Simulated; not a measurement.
# Co2Ti4, a composed functional: a self-consistent calculation at fixed positions

Program: an electronic-structure code (development build), plane waves with its own PAW datasets. The cell matches entry 1525181 of the Crystallography Open Database, at 1.008 times its volume per atom.

## Input

Lengths are in Å, energies in eV and positions fractional. Keys for the starting density, mixing and convergence are left out.

```yaml
crystal:
  lattice:
    - [0.0, 3.37434708, 3.37434708]
    - [3.37434708, 0.0, 3.37434708]
    - [3.37434708, 3.37434708, 0.0]
  atoms:
    - { symbol: Co, position: [0.0, 0.0, 0.0] }
    - { symbol: Co, position: [0.25, 0.25, 0.25] }
    - { symbol: Ti, position: [0.625, 0.625, 0.625] }
    - { symbol: Ti, position: [0.125, 0.625, 0.625] }
    - { symbol: Ti, position: [0.625, 0.625, 0.125] }
    - { symbol: Ti, position: [0.625, 0.125, 0.625] }
kpoints:
  mp_grid: { grid: [5, 5, 5], shift: [0.0, 0.0, 0.0] }
magnetization:
  spin_polarized: false
scf:
  occupations: { method: gaussian, width: 0.1787 }
  lower_state_search: "off"
hamiltonian:
  pseudopotentials: { kind: paw }
  xc: { exchange: r2scan, correlation: pbesol }
basis:
  ecutwfc: 500
```

## Result

- Free energy: -20298.5592 eV per cell, -3383.0932 eV per atom (its zero depends on the PAW datasets)
- Energy extrapolated to zero smearing: -20298.4848 eV per cell
- Valence electrons: 82
- k-points at the start of the run: 10
- Spin: not polarised

Electrons near each atom are the smooth valence density's integral over a sphere (radii in Å: Co 1.39, Ti 1.40). The spheres may overlap, only waves up to 11 Å⁻¹ are summed, and the values aren't ionic charges.

| Atom | Electrons |
|---|---|
| Co 1 | 16.73 |
| Co 2 | 16.73 |
| Ti 3 | 11.76 |
| Ti 4 | 11.76 |
| Ti 5 | 11.76 |
| Ti 6 | 11.76 |

Long-wave Fourier components of the smooth valence density, as its integral over the cell times exp(-iG·r), in electrons:

| h k l | d, Å | Re | Im |
|---|---|---|---|
| 0 0 1 | 3.896 | 1.72 | -1.72 |
| 0 1 0 | 3.896 | 1.72 | -1.72 |
| 1 0 0 | 3.896 | 1.72 | -1.72 |
| 1 1 1 | 3.896 | 1.72 | 1.72 |
| 0 1 -1 | 2.386 | 22.0 | 0.00 |
| 1 0 -1 | 2.386 | 22.0 | 0.00 |
| 1 1 2 | 2.386 | 22.0 | 0.00 |
| 1 2 1 | 2.386 | 22.0 | 0.00 |
| 1 -1 0 | 2.386 | 22.0 | 0.00 |
| 2 1 1 | 2.386 | 22.0 | 0.00 |
| 0 1 2 | 2.035 | 16.6 | 16.6 |
| 0 2 1 | 2.035 | 16.6 | 16.6 |
| 1 0 2 | 2.035 | 16.6 | 16.6 |
| 1 1 -1 | 2.035 | 16.6 | -16.6 |

This state isn't known to be the ground state.
